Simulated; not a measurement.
# Si4Ir4Ca3, r2SCAN: a self-consistent calculation at fixed positions

Program: an electronic-structure code (development build), plane waves with its own PAW datasets. The cell is a slab in vacuum. It was generated, and needn't be a real material.

## Input

Lengths are in Å, energies in eV and positions fractional. Keys for the starting density, mixing and convergence are left out.

```yaml
crystal:
  lattice:
    - [6.123275, 0.0, 0.0]
    - [-2.075359, -5.955047, 0.0]
    - [0.0, 0.0, 20.46284459]
  atoms:
    - { symbol: Si, position: [0.272898, 0.4056, 0.57312867] }
    - { symbol: Si, position: [0.950442, 0.442976, 0.41619291] }
    - { symbol: Si, position: [0.7524, 0.919405, 0.51118636] }
    - { symbol: Si, position: [0.297489, 0.088098, 0.41538702] }
    - { symbol: Ir, position: [0.122326, 0.260037, 0.4770326], spin: 1.0 }
    - { symbol: Ir, position: [0.929708, 0.748446, 0.42338509], spin: 1.0 }
    - { symbol: Ir, position: [0.588585, 0.69499, 0.58461298], spin: 1.0 }
    - { symbol: Ir, position: [0.661599, 0.094202, 0.42281351], spin: 1.0 }
    - { symbol: Ca, position: [0.178909, 0.804975, 0.54973522] }
    - { symbol: Ca, position: [0.716051, 0.329814, 0.54473368] }
    - { symbol: Ca, position: [0.428423, 0.579791, 0.41566349] }
kpoints:
  mp_grid: { grid: [3, 3, 1], shift: [0.5, 0.0, 0.0] }
magnetization:
  spin_polarized: true
scf:
  occupations: { method: fermi_dirac }
hamiltonian:
  pseudopotentials: { kind: paw }
  xc: r2scan
efield:
  axis: 3
  dipole_correction: true
basis:
  ecutwfc: 500
```

## Result

- Free energy: -55816.4371 eV per cell, -5074.2216 eV per atom (its zero depends on the PAW datasets)
- Energy extrapolated to zero smearing: -55816.3514 eV per cell
- Valence electrons: 114
- k-points at the start of the run: 5
- Spin: collinear, with every site's spin moment under 0.01 μB

Electrons near each atom are the smooth valence density's integral over a sphere (radii in Å: Si 1.40, Ir 1.40, Ca 1.40). The spheres may overlap, only waves up to 11 Å⁻¹ are summed, and the values aren't ionic charges.

| Atom | Electrons |
|---|---|
| Si 1 | 3.89 |
| Si 2 | 4.87 |
| Si 3 | 4.32 |
| Si 4 | 3.97 |
| Ir 5 | 16.64 |
| Ir 6 | 16.35 |
| Ir 7 | 16.36 |
| Ir 8 | 16.32 |
| Ca 9 | 8.47 |
| Ca 10 | 8.57 |
| Ca 11 | 8.61 |

Long-wave Fourier components of the smooth valence density, as its integral over the cell times exp(-iG·r), in electrons:

| h k l | d, Å | Re | Im |
|---|---|---|---|
| 0 0 1 | 20.463 | -102 | -10.7 |
| 0 0 2 | 10.231 | 71.1 | 17.8 |
| 0 0 3 | 6.821 | -31.6 | -19.3 |
| 0 1 0 | 5.955 | -2.47 | 7.46 |
| 1 0 0 | 5.782 | -0.50 | 11.6 |
| 0 1 1 | 5.718 | -3.27 | -10.3 |
| 0 1 -1 | 5.718 | 7.04 | 0.64 |
| 1 0 1 | 5.564 | 0.61 | -16.6 |
| 1 0 -1 | 5.564 | -2.87 | -2.24 |
| 0 1 2 | 5.147 | 8.50 | 7.14 |
| 0 1 -2 | 5.147 | -9.31 | -11.3 |
| 0 0 4 | 5.116 | -4.34 | 15.6 |
| 1 -1 0 | 5.064 | 7.48 | 9.90 |
| 1 0 2 | 5.034 | 2.48 | 15.9 |

This state isn't known to be the ground state.
